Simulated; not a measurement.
# TmGa2, PBE: a self-consistent calculation at fixed positions

Program: an electronic-structure code (development build), plane waves with its own PAW datasets. The cell is a crystal's, with a point defect. It was generated, and needn't be a real material.

## Input

Lengths are in Å, energies in eV and positions fractional. Keys for the starting density, mixing and convergence are left out.

```yaml
crystal:
  lattice:
    - [4.185718, -0.017807, 0.090314]
    - [-0.017807, 4.110351, 0.100406]
    - [0.090314, 0.100406, 4.115567]
  atoms:
    - { symbol: Tm, position: [0.036181, 0.015685, 0.044706] }
    - { symbol: Ga, position: [0.010146, 0.471128, 0.459335] }
    - { symbol: Ga, position: [0.502864, 0.969549, 0.493668] }
kpoints:
  mp_grid: { grid: [4, 5, 5], shift: [0.0, 0.5, 0.0] }
magnetization:
  spin_polarized: false
scf:
  occupations: { method: fermi_dirac }
  lower_state_search: "off"
hamiltonian:
  pseudopotentials: { kind: paw }
  xc: pbe
basis:
  ecutwfc: 420
```

## Result

- Free energy: -20477.3488 eV per cell, -6825.7829 eV per atom (its zero depends on the PAW datasets)
- Energy extrapolated to zero smearing: -20477.1649 eV per cell
- Valence electrons: 49
- k-points at the start of the run: 51
- Spin: not polarised

Electrons near each atom are the smooth valence density's integral over a sphere (radii in Å: Tm 1.40, Ga 1.40). The spheres may overlap, only waves up to 11 Å⁻¹ are summed, and the values aren't ionic charges.

| Atom | Electrons |
|---|---|
| Tm 1 | 21.03 |
| Ga 2 | 12.02 |
| Ga 3 | 11.95 |

Long-wave Fourier components of the smooth valence density, as the integral over the cell of the density times exp(-iG·r), in electrons:

| h k l | d, Å | Re | Im |
|---|---|---|---|
| 1 0 0 | 4.183 | 18.0 | -4.64 |
| 0 0 1 | 4.109 | -3.05 | -8.24 |
| 0 1 0 | 4.106 | 18.2 | -1.70 |
| 1 0 1 | 2.998 | 13.8 | -9.20 |
| 0 1 1 | 2.979 | 13.9 | -4.03 |
| 1 -1 0 | 2.945 | -1.95 | 2.03 |
| 1 1 0 | 2.916 | -2.89 | -7.59 |
| 1 0 -1 | 2.869 | 15.7 | 3.15 |
| 0 1 -1 | 2.836 | 14.9 | 0.81 |
| 1 1 1 | 2.455 | 26.6 | -3.23 |
| 1 -1 -1 | 2.399 | 28.0 | -3.71 |
| 1 -1 1 | 2.389 | 28.0 | -6.59 |
| 1 1 -1 | 2.308 | 28.4 | -0.69 |
| 2 0 0 | 2.091 | 25.2 | -6.55 |

This state isn't known to be the ground state. Spin polarisation was switched off, and a magnetic state may lie much lower.
